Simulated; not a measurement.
# NdSe2Rb, a composed functional: a self-consistent calculation at fixed positions

Program: an electronic-structure code (development build), plane waves with its own PAW datasets. The cell is a known structure type with other elements put in, at an estimated volume. It was generated, and needn't be a real material.

## Input

Lengths are in Å, energies in eV and positions fractional. Keys for the starting density, mixing and convergence are left out.

```yaml
crystal:
  lattice:
    - [2.171244, 3.760705, 0.0]
    - [-2.171244, 3.760705, 0.0]
    - [-2.171244, 1.253565, 7.901517]
  atoms:
    - { symbol: Nd, position: [0.5, 0.0, 0.5] }
    - { symbol: Se, position: [0.2327, 0.5346, 0.6981] }
    - { symbol: Se, position: [0.7673, 0.4654, 0.3019] }
    - { symbol: Rb, position: [0.0, 0.0, 0.0] }
kpoints:
  mp_grid: { grid: [5, 5, 3], shift: [0.0, 0.0, 0.0] }
magnetization:
  spin_polarized: false
scf:
  occupations: { method: gaussian, width: 0.0124 }
  lower_state_search: "off"
hamiltonian:
  pseudopotentials: { kind: paw }
  xc: { exchange: { pbe: 0.41, slater: 0.59 }, correlation: lyp }
basis:
  ecutwfc: 420
```

## Result

- Free energy: -21155.0277 eV per cell, -5288.7569 eV per atom (its zero depends on the PAW datasets)
- Energy extrapolated to zero smearing: -21155.0253 eV per cell
- Valence electrons: 55
- k-points at the start of the run: 24
- Spin: not polarised

Electrons near each atom are the smooth valence density's integral over a sphere (radii in Å: Nd 1.40, Se 1.40, Rb 1.40). The spheres may overlap, only waves up to 11 Å⁻¹ are summed, and the values aren't ionic charges.

| Atom | Electrons |
|---|---|
| Nd 1 | 11.45 |
| Se 2 | 15.05 |
| Se 3 | 15.05 |
| Rb 4 | 7.44 |

Long-wave Fourier components of the smooth valence density, as its integral over the cell times exp(-iG·r), in electrons:

| h k l | d, Å | Re | Im |
|---|---|---|---|
| 0 0 1 | 7.902 | -14.1 | 0.00 |
| 0 0 2 | 3.951 | -6.11 | 0.00 |
| 0 1 1 | 3.714 | -0.20 | 0.00 |
| 1 1 0 | 3.714 | -0.20 | 0.00 |
| 1 0 0 | 3.714 | -0.20 | 0.00 |
| 1 0 -1 | 3.585 | -10.7 | 0.00 |
| 1 1 1 | 3.585 | -10.7 | 0.00 |
| 0 1 0 | 3.585 | -10.7 | 0.00 |
| 0 1 2 | 3.175 | 32.0 | 0.00 |
| 1 1 -1 | 3.175 | 32.0 | 0.00 |
| 1 0 1 | 3.175 | 32.0 | 0.00 |
| 1 0 -2 | 2.946 | 8.83 | 0.00 |
| 1 1 2 | 2.946 | 8.83 | 0.00 |
| 0 1 -1 | 2.946 | 8.83 | 0.00 |

This state isn't known to be the ground state.
